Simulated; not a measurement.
# S4C4Pb2N4, r2SCAN: a self-consistent calculation at fixed positions

Program: an electronic-structure code (development build), plane waves with its own PAW datasets. The cell is strained, with displaced atoms. It was generated, and needn't be a real material.

## Input

Lengths are in Å, energies in eV and positions fractional. Keys for the starting density, mixing and convergence are left out.

```yaml
crystal:
  lattice:
    - [4.78769, 3.481325, -0.006251]
    - [4.753684, -3.431122, 0.098416]
    - [0.258389, 0.133662, -8.482812]
  atoms:
    - { symbol: S, position: [0.240045, 0.348875, 0.824051] }
    - { symbol: S, position: [0.648528, 0.7634, 0.667153] }
    - { symbol: S, position: [0.756115, 0.64519, 0.16876] }
    - { symbol: S, position: [0.349401, 0.244224, 0.329335] }
    - { symbol: C, position: [0.506337, 0.262697, 0.909787] }
    - { symbol: C, position: [0.743826, 0.464943, 0.604541] }
    - { symbol: C, position: [0.461135, 0.75241, 0.105974] }
    - { symbol: C, position: [0.242049, 0.494177, 0.402856] }
    - { symbol: Pb, position: [0.114662, 0.870196, 0.749659] }
    - { symbol: Pb, position: [0.881814, 0.11062, 0.25361] }
    - { symbol: "N", position: [0.723951, 0.17586, 0.952909] }
    - { symbol: "N", position: [0.83104, 0.256327, 0.55003] }
    - { symbol: "N", position: [0.259796, 0.853851, 0.059681] }
    - { symbol: "N", position: [0.162909, 0.735761, 0.438903] }
kpoints:
  mp_grid: { grid: [3, 3, 2], shift: [0.5, 0.5, 0.5] }
magnetization:
  spin_polarized: false
scf:
  occupations: { method: gaussian, width: 0.0737 }
  lower_state_search: "off"
hamiltonian:
  pseudopotentials: { kind: paw }
  xc: r2scan
basis:
  ecutwfc: 500
```

## Result

- Free energy: -30006.9489 eV per cell, -2143.3535 eV per atom (its zero depends on the PAW datasets)
- Energy extrapolated to zero smearing: -30006.9489 eV per cell
- Valence electrons: 88
- k-points at the start of the run: 9
- Spin: not polarised

Electrons near each atom are the smooth valence density's integral over a sphere (radii in Å: S 1.32, C 1.06, Pb 1.40, N 1.02). The spheres may overlap, only waves up to 11 Å⁻¹ are summed, and the values aren't ionic charges.

| Atom | Electrons |
|---|---|
| S 1 | 5.53 |
| S 2 | 5.44 |
| S 3 | 5.41 |
| S 4 | 5.84 |
| C 5 | 4.32 |
| C 6 | 4.39 |
| C 7 | 4.42 |
| C 8 | 4.37 |
| Pb 9 | 11.71 |
| Pb 10 | 11.72 |
| N 11 | 5.01 |
| N 12 | 5.12 |
| N 13 | 5.16 |
| N 14 | 4.87 |

Long-wave Fourier components of the smooth valence density, as the integral over the cell of the density times exp(-iG·r), in electrons:

| h k l | d, Å | Re | Im |
|---|---|---|---|
| 0 0 1 | 8.482 | -0.42 | -0.77 |
| 1 0 0 | 5.621 | 8.63 | -0.43 |
| 0 1 0 | 5.571 | 8.58 | -0.32 |
| 1 1 0 | 4.770 | 21.9 | 1.55 |
| 1 0 1 | 4.768 | -1.55 | -0.51 |
| 0 1 -1 | 4.684 | 12.9 | 1.28 |
| 0 1 1 | 4.629 | 0.36 | -0.96 |
| 1 0 -1 | 4.607 | -13.1 | -0.41 |
| 0 0 2 | 4.241 | -11.3 | -0.13 |
| 1 1 1 | 4.194 | -0.66 | -0.83 |
| 1 1 -1 | 4.121 | 0.62 | -0.37 |
| 1 -1 0 | 3.455 | -2.96 | -0.91 |
| 1 0 2 | 3.448 | 2.88 | 1.34 |
| 0 1 -2 | 3.396 | -21.8 | -1.22 |

This state isn't known to be the ground state.
